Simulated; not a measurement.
# CI4, r2SCAN: a self-consistent calculation at fixed positions

Program: an electronic-structure code (development build), plane waves with its own PAW datasets. The system is an isolated atom, molecule or cluster in a periodic box.

## Input

Lengths are in Å, energies in eV and positions fractional. Keys for the starting density, mixing and convergence are left out.

```yaml
crystal:
  lattice:
    - [13.135926, 0.0, 0.0]
    - [0.0, 13.135926, 0.0]
    - [0.0, 0.0, 13.135926]
  atoms:
    - { symbol: C, position: [0.5, 0.5, 0.5] }
    - { symbol: I, position: [0.649206568, 0.5, 0.5] }
    - { symbol: I, position: [0.5, 0.649206568, 0.5] }
    - { symbol: I, position: [0.350793432, 0.5, 0.5] }
    - { symbol: I, position: [0.5, 0.350793432, 0.5] }
kpoints:
  mp_grid: { grid: [1, 1, 1], shift: [0.0, 0.0, 0.0] }
magnetization:
  spin_polarized: false
scf:
  occupations: { method: fermi_dirac }
  lower_state_search: "off"
hamiltonian:
  pseudopotentials: { kind: paw }
  xc: r2scan
basis:
  ecutwfc: 500
```

## Result

- Free energy: -30351.4356 eV per cell, -6070.2871 eV per atom (its zero depends on the PAW datasets)
- Energy extrapolated to zero smearing: -30351.3204 eV per cell
- Valence electrons: 72
- k-points at the start of the run: 1
- Spin: not polarised

Electrons near each atom are the smooth valence density's integral over a sphere (radii in Å: C 1.06, I 1.40). The spheres may overlap, only waves up to 11 Å⁻¹ are summed, and the values aren't ionic charges.

| Atom | Electrons |
|---|---|
| C 1 | 4.49 |
| I 2 | 15.37 |
| I 3 | 15.37 |
| I 4 | 15.37 |
| I 5 | 15.37 |

Long-wave Fourier components of the smooth valence density, as its integral over the cell times exp(-iG·r), in electrons:

| h k l | d, Å | Re | Im |
|---|---|---|---|
| 0 0 1 | 13.136 | -69.6 | 0.00 |
| 0 1 0 | 13.136 | -56.2 | 0.00 |
| 1 0 0 | 13.136 | -56.2 | 0.00 |
| 0 1 1 | 9.289 | 54.5 | 0.00 |
| 0 1 -1 | 9.289 | 54.5 | 0.00 |
| 1 0 1 | 9.289 | 54.5 | 0.00 |
| 1 0 -1 | 9.289 | 54.5 | 0.00 |
| 1 1 0 | 9.289 | 41.5 | 0.00 |
| 1 -1 0 | 9.289 | 41.5 | 0.00 |
| 1 1 1 | 7.584 | -40.2 | 0.00 |
| 1 1 -1 | 7.584 | -40.2 | 0.00 |
| 1 -1 1 | 7.584 | -40.2 | 0.00 |
| 1 -1 -1 | 7.584 | -40.2 | 0.00 |
| 0 0 2 | 6.568 | 63.2 | 0.00 |

This state isn't known to be the ground state.
